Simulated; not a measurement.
# CdSnNa2S4, PBE: a self-consistent calculation at fixed positions

Program: an electronic-structure code (development build), plane waves with its own PAW datasets. The cell matches entry 7011307 of the Crystallography Open Database, at 0.993 times its volume per atom.

## Input

Lengths are in Å, energies in eV and positions fractional. Keys for the starting density, mixing and convergence are left out.

```yaml
crystal:
  lattice:
    - [4.629362, 4.698688, 0.0]
    - [4.629362, -4.698688, 0.0]
    - [4.636444, 0.0, -4.664045]
  atoms:
    - { symbol: Cd, position: [0.0054, 0.9946, 0.5] }
    - { symbol: Sn, position: [0.25505, 0.74495, 0.0] }
    - { symbol: Na, position: [0.7966, 0.2034, 0.0] }
    - { symbol: Na, position: [0.5373, 0.4627, 0.5] }
    - { symbol: S, position: [0.6156, 0.8502, 0.9741] }
    - { symbol: S, position: [0.1498, 0.3844, 0.0259] }
    - { symbol: S, position: [0.3335, 0.0803, 0.5618] }
    - { symbol: S, position: [0.9197, 0.6665, 0.4382] }
kpoints:
  mp_grid: { grid: [4, 4, 4], shift: [0.5, 0.5, 0.5] }
magnetization:
  spin_polarized: false
scf:
  occupations: { method: fermi_dirac }
  lower_state_search: "off"
hamiltonian:
  pseudopotentials: { kind: paw }
  xc: pbe
basis:
  ecutwfc: 420
```

## Result

- Free energy: -20865.8715 eV per cell, -2608.2339 eV per atom (its zero depends on the PAW datasets)
- Energy extrapolated to zero smearing: -20865.8715 eV per cell
- Valence electrons: 76
- k-points at the start of the run: 20
- Spin: not polarised

Electrons near each atom are the smooth valence density's integral over a sphere (radii in Å: Cd 1.40, Sn 1.40, Na 1.40, S 1.32). The spheres may overlap, only waves up to 11 Å⁻¹ are summed, and the values aren't ionic charges.

| Atom | Electrons |
|---|---|
| Cd 1 | 18.82 |
| Sn 2 | 12.47 |
| Na 3 | 8.22 |
| Na 4 | 8.35 |
| S 5 | 5.39 |
| S 6 | 5.39 |
| S 7 | 5.39 |
| S 8 | 5.39 |

Long-wave Fourier components of the smooth valence density, as its integral over the cell times exp(-iG·r), in electrons:

| h k l | d, Å | Re | Im |
|---|---|---|---|
| 1 0 1 | 5.388 | -8.78 | -7.52 |
| 0 1 1 | 5.388 | -8.78 | 7.52 |
| 0 1 0 | 5.383 | 12.5 | 5.03 |
| 1 0 0 | 5.383 | 12.5 | -5.03 |
| 1 -1 0 | 4.699 | 7.01 | 0.28 |
| 0 0 1 | 4.664 | -5.46 | 0.00 |
| 1 1 1 | 4.629 | -5.50 | 0.00 |
| 1 -1 1 | 3.310 | -34.1 | 20.4 |
| 1 -1 -1 | 3.310 | -34.1 | 20.4 |
| 0 2 1 | 3.298 | -35.4 | 3.44 |
| 2 0 1 | 3.298 | -35.4 | -3.44 |
| 1 1 2 | 3.288 | 25.3 | 0.00 |
| 1 1 0 | 3.283 | 25.3 | 0.00 |
| 1 -2 -1 | 2.828 | -11.8 | -0.90 |

This state isn't known to be the ground state.
